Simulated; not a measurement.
# La2Re2As2O2, PBE: a self-consistent calculation at fixed positions

Program: an electronic-structure code (development build), plane waves with its own PAW datasets. The cell is a known structure type with other elements put in, then strained and with its atoms displaced. It was generated, and needn't be a real material.

## Input

Lengths are in Å, energies in eV and positions fractional. Keys for the starting density, mixing and convergence are left out.

```yaml
crystal:
  lattice:
    - [3.969267, -0.008998, -0.011488]
    - [-0.008998, 4.029327, -0.024477]
    - [-0.025545, -0.054428, 8.927712]
  atoms:
    - { symbol: La, position: [0.260018, 0.245619, 0.141046] }
    - { symbol: La, position: [0.75885, 0.746535, 0.867746] }
    - { symbol: Re, position: [0.729255, 0.255974, 0.497275] }
    - { symbol: Re, position: [0.243914, 0.755543, 0.496834] }
    - { symbol: As, position: [0.241277, 0.258726, 0.666656] }
    - { symbol: As, position: [0.754189, 0.760151, 0.344587] }
    - { symbol: O, position: [0.74483, 0.247407, 0.999079] }
    - { symbol: O, position: [0.249875, 0.749671, 0.997344] }
kpoints:
  mp_grid: { grid: [5, 5, 2], shift: [0.5, 0.0, 0.0] }
magnetization:
  spin_polarized: false
scf:
  occupations: { method: fermi_dirac }
  lower_state_search: "off"
hamiltonian:
  pseudopotentials: { kind: paw }
  xc: pbe
basis:
  ecutwfc: 420
```

## Result

- Free energy: -45091.2202 eV per cell, -5636.4025 eV per atom (its zero depends on the PAW datasets)
- Energy extrapolated to zero smearing: -45091.1736 eV per cell
- Valence electrons: 94
- k-points at the start of the run: 26
- Spin: not polarised

Electrons near each atom are the smooth valence density's integral over a sphere (radii in Å: La 1.40, Re 1.40, As 1.40, O 0.95). The spheres may overlap, only waves up to 11 Å⁻¹ are summed, and the values aren't ionic charges.

| Atom | Electrons |
|---|---|
| La 1 | 8.31 |
| La 2 | 8.38 |
| Re 3 | 13.90 |
| Re 4 | 13.92 |
| As 5 | 14.52 |
| As 6 | 14.77 |
| O 7 | 5.74 |
| O 8 | 5.74 |

Long-wave Fourier components of the smooth valence density, as its integral over the cell times exp(-iG·r), in electrons:

| h k l | d, Å | Re | Im |
|---|---|---|---|
| 0 0 1 | 8.927 | -18.7 | -0.20 |
| 0 0 2 | 4.464 | 20.6 | 1.97 |
| 0 1 0 | 4.029 | 0.18 | 0.01 |
| 1 0 0 | 3.969 | -0.23 | -0.05 |
| 0 1 -1 | 3.689 | -10.9 | 0.91 |
| 0 1 1 | 3.656 | 10.9 | -1.78 |
| 1 0 -1 | 3.635 | -10.7 | -1.17 |
| 1 0 1 | 3.619 | 11.3 | 0.42 |
| 0 1 -2 | 3.009 | 26.3 | 0.84 |
| 0 0 3 | 2.976 | 5.90 | -2.15 |
| 1 0 -2 | 2.975 | 24.4 | 1.41 |
| 0 1 2 | 2.973 | -25.8 | 2.56 |
| 1 0 2 | 2.958 | -26.7 | 1.82 |
| 1 -1 0 | 2.834 | 2.59 | -1.12 |

This state isn't known to be the ground state.
